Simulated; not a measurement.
# DyNa5O6, a composed functional: a self-consistent calculation at fixed positions

Program: an electronic-structure code (development build), plane waves with its own PAW datasets. The cell is a known structure type with other elements put in, at an estimated volume. It was generated, and needn't be a real material.

## Input

Lengths are in Å, energies in eV and positions fractional. Keys for the starting density, mixing and convergence are left out.

```yaml
crystal:
  lattice:
    - [2.96228726, 5.07984113, 0.0]
    - [2.96228726, -5.07984113, 0.0]
    - [2.07127937, 0.0, -5.47304928]
  atoms:
    - { symbol: Dy, position: [0.0, 0.0, 0.0] }
    - { symbol: Na, position: [0.66445, 0.33555, 0.0] }
    - { symbol: Na, position: [0.33555, 0.66445, 0.0] }
    - { symbol: Na, position: [0.5, 0.5, 0.5] }
    - { symbol: Na, position: [0.83044, 0.16956, 0.5] }
    - { symbol: Na, position: [0.16956, 0.83044, 0.5] }
    - { symbol: O, position: [0.62552, 0.91712, 0.21598] }
    - { symbol: O, position: [0.08288, 0.37448, 0.78402] }
    - { symbol: O, position: [0.37448, 0.08288, 0.78402] }
    - { symbol: O, position: [0.91712, 0.62552, 0.21598] }
    - { symbol: O, position: [0.76669, 0.76669, 0.79764] }
    - { symbol: O, position: [0.23331, 0.23331, 0.20236] }
kpoints:
  mp_grid: { grid: [4, 4, 4], shift: [0.5, 0.5, 0.0] }
magnetization:
  spin_polarized: false
scf:
  occupations: { method: fermi_dirac }
  lower_state_search: standard
hamiltonian:
  pseudopotentials: { kind: paw }
  xc: { exchange: r2scan, correlation: pbesol }
basis:
  ecutwfc: 500
```

## Result

- Free energy: -21499.9539 eV per cell, -1791.6628 eV per atom (its zero depends on the PAW datasets)
- Energy extrapolated to zero smearing: -21499.8062 eV per cell
- Valence electrons: 101
- k-points at the start of the run: 22
- Spin: not polarised

Electrons near each atom are the smooth valence density's integral over a sphere (radii in Å: Dy 1.40, Na 1.40, O 0.95). The spheres may overlap, only waves up to 11 Å⁻¹ are summed, and the values aren't ionic charges.

| Atom | Electrons |
|---|---|
| Dy 1 | 18.43 |
| Na 2 | 8.47 |
| Na 3 | 8.47 |
| Na 4 | 8.37 |
| Na 5 | 8.28 |
| Na 6 | 8.28 |
| O 7 | 5.58 |
| O 8 | 5.58 |
| O 9 | 5.58 |
| O 10 | 5.58 |
| O 11 | 5.57 |
| O 12 | 5.57 |

Long-wave Fourier components of the smooth valence density, as its integral over the cell times exp(-iG·r), in electrons:

| h k l | d, Å | Re | Im |
|---|---|---|---|
| 0 0 1 | 5.473 | 17.1 | 0.00 |
| 1 -1 0 | 5.080 | 13.8 | 0.00 |
| 0 1 0 | 4.865 | 10.8 | 0.00 |
| 1 0 0 | 4.865 | 10.8 | 0.00 |
| 0 1 1 | 4.373 | 11.1 | 0.00 |
| 1 0 1 | 4.373 | 11.1 | 0.00 |
| 1 -1 1 | 3.723 | 9.61 | 0.00 |
| 1 -1 -1 | 3.723 | 9.61 | 0.00 |
| 0 1 -1 | 3.178 | 4.51 | 0.00 |
| 1 0 -1 | 3.178 | 4.51 | 0.00 |
| 1 1 1 | 2.924 | 2.21 | 0.00 |
| 1 -2 0 | 2.890 | 4.26 | 0.00 |
| 2 -1 0 | 2.890 | 4.26 | 0.00 |
| 0 1 2 | 2.783 | 2.31 | 0.00 |

This state isn't known to be the ground state.
